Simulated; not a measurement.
# Lu2I2, r2SCANh: a self-consistent calculation at fixed positions

Program: an electronic-structure code (development build), plane waves with its own PAW datasets. The cell is a known structure type with other elements put in, then strained and with its atoms displaced. It was generated, and needn't be a real material.

## Input

Lengths are in Å, energies in eV and positions fractional. Keys for the starting density, mixing and convergence are left out.

```yaml
crystal:
  lattice:
    - [4.17774, -0.013392, 0.034259]
    - [-2.100467, 3.46878, -0.056083]
    - [-2.001228, 1.04058, 10.489394]
  atoms:
    - { symbol: Lu, position: [0.235961, 0.771461, 0.621691] }
    - { symbol: Lu, position: [0.729262, 0.160196, 0.361137] }
    - { symbol: I, position: [0.377966, 0.57238, 0.186371] }
    - { symbol: I, position: [0.640588, 0.480122, 0.795996] }
kpoints:
  mp_grid: { grid: [3, 3, 1], shift: [0, 0, 0] }
magnetization:
  spin_polarized: false
scf:
  occupations: { method: fermi_dirac }
hamiltonian:
  pseudopotentials: { kind: paw }
  xc: r2scanh
basis:
  ecutwfc: 500
```

## Result

The hybrid ran on the mesh above. Its free energy and density were then corrected to a 5×5×2 mesh, by adding the change that an r2SCAN run showed between the two meshes.

- Free energy: -44543.0397 eV per cell, -11135.7599 eV per atom (its zero depends on the PAW datasets)
- Valence electrons: 84
- k-points at the start of the run: 5
- Spin: not polarised

Electrons near each atom are the smooth valence density's integral over a sphere (radii in Å: Lu 1.40, I 1.40). The spheres may overlap, only waves up to 11 Å⁻¹ are summed, and the values aren't ionic charges.

| Atom | Electrons |
|---|---|
| Lu 1 | 22.73 |
| Lu 2 | 22.72 |
| I 3 | 15.20 |
| I 4 | 15.21 |

Long-wave Fourier components of the smooth valence density, as its integral over the cell times exp(-iG·r), in electrons:

| h k l | d, Å | Re | Im |
|---|---|---|---|
| 0 0 1 | 10.516 | -21.9 | -1.17 |
| 0 0 2 | 5.258 | -24.1 | -2.67 |
| 1 -1 -1 | 3.553 | -0.80 | -3.28 |
| 1 0 0 | 3.545 | -16.3 | 0.83 |
| 1 -1 0 | 3.517 | -25.0 | 4.79 |
| 0 0 3 | 3.506 | 8.84 | 1.36 |
| 1 0 -1 | 3.477 | -16.0 | -2.65 |
| 0 1 0 | 3.449 | -8.97 | 6.27 |
| 0 1 1 | 3.365 | -33.5 | -8.78 |
| 1 0 1 | 3.253 | 6.26 | 4.38 |
| 1 -1 -2 | 3.233 | -6.31 | -2.83 |
| 0 1 -1 | 3.196 | 3.42 | 5.35 |
| 1 -1 1 | 3.154 | 51.7 | 1.80 |
| 1 0 -2 | 3.101 | 55.1 | -3.43 |

This state isn't known to be the ground state.
